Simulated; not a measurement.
# Zr2N2Br2, PBE: a self-consistent calculation at fixed positions

Program: an electronic-structure code (development build), plane waves with its own PAW datasets. The cell is strained, with displaced atoms. It was generated, and needn't be a real material.

## Input

Lengths are in Å, energies in eV and positions fractional. Keys for the starting density, mixing and convergence are left out.

```yaml
crystal:
  lattice:
    - [4.100944, -0.022219, 0.021151]
    - [-0.019331, 3.575368, -0.107973]
    - [0.044711, -0.26235, 8.642844]
  atoms:
    - { symbol: Zr, position: [0.002157, 0.54204, 0.113712] }
    - { symbol: Zr, position: [0.489863, 0.986097, 0.882432] }
    - { symbol: "N", position: [0.002723, 0.999653, 0.953293] }
    - { symbol: "N", position: [0.480038, 0.473081, 0.038864] }
    - { symbol: Br, position: [0.99023, 0.027813, 0.34407] }
    - { symbol: Br, position: [0.495346, 0.496072, 0.651477] }
kpoints:
  mp_grid: { grid: [5, 5, 2], shift: [0.0, 0.5, 0.0] }
magnetization:
  spin_polarized: false
scf:
  occupations: { method: fermi_dirac }
  lower_state_search: "off"
hamiltonian:
  pseudopotentials: { kind: paw }
  xc: pbe
basis:
  ecutwfc: 420
```

## Result

- Free energy: -14711.1890 eV per cell, -2451.8648 eV per atom (its zero depends on the PAW datasets)
- Energy extrapolated to zero smearing: -14711.1890 eV per cell
- Valence electrons: 48
- k-points at the start of the run: 26
- Spin: not polarised

Electrons near each atom are the smooth valence density's integral over a sphere (radii in Å: Zr 1.40, N 1.02, Br 1.40). The spheres may overlap, only waves up to 11 Å⁻¹ are summed, and the values aren't ionic charges.

| Atom | Electrons |
|---|---|
| Zr 1 | 10.20 |
| Zr 2 | 10.24 |
| N 3 | 4.96 |
| N 4 | 4.97 |
| Br 5 | 6.17 |
| Br 6 | 6.17 |

Long-wave Fourier components of the smooth valence density, as its integral over the cell times exp(-iG·r), in electrons:

| h k l | d, Å | Re | Im |
|---|---|---|---|
| 0 0 1 | 8.631 | 18.2 | 0.33 |
| 0 0 2 | 4.315 | 6.11 | 0.32 |
| 1 0 0 | 4.101 | 0.04 | -1.08 |
| 1 0 1 | 3.718 | 0.64 | -14.9 |
| 1 0 -1 | 3.690 | -0.23 | 12.7 |
| 0 1 0 | 3.570 | 0.22 | 1.07 |
| 0 1 -1 | 3.372 | 0.03 | -3.34 |
| 0 1 1 | 3.231 | 0.29 | 6.21 |
| 1 0 2 | 2.987 | -0.14 | -3.30 |
| 1 0 -2 | 2.958 | 0.09 | 2.22 |
| 0 0 3 | 2.877 | 3.53 | 0.34 |
| 0 1 -2 | 2.836 | -1.51 | -19.0 |
| 1 -1 0 | 2.707 | 0.77 | -0.83 |
| 1 1 0 | 2.679 | 0.71 | 1.40 |

This state isn't known to be the ground state.
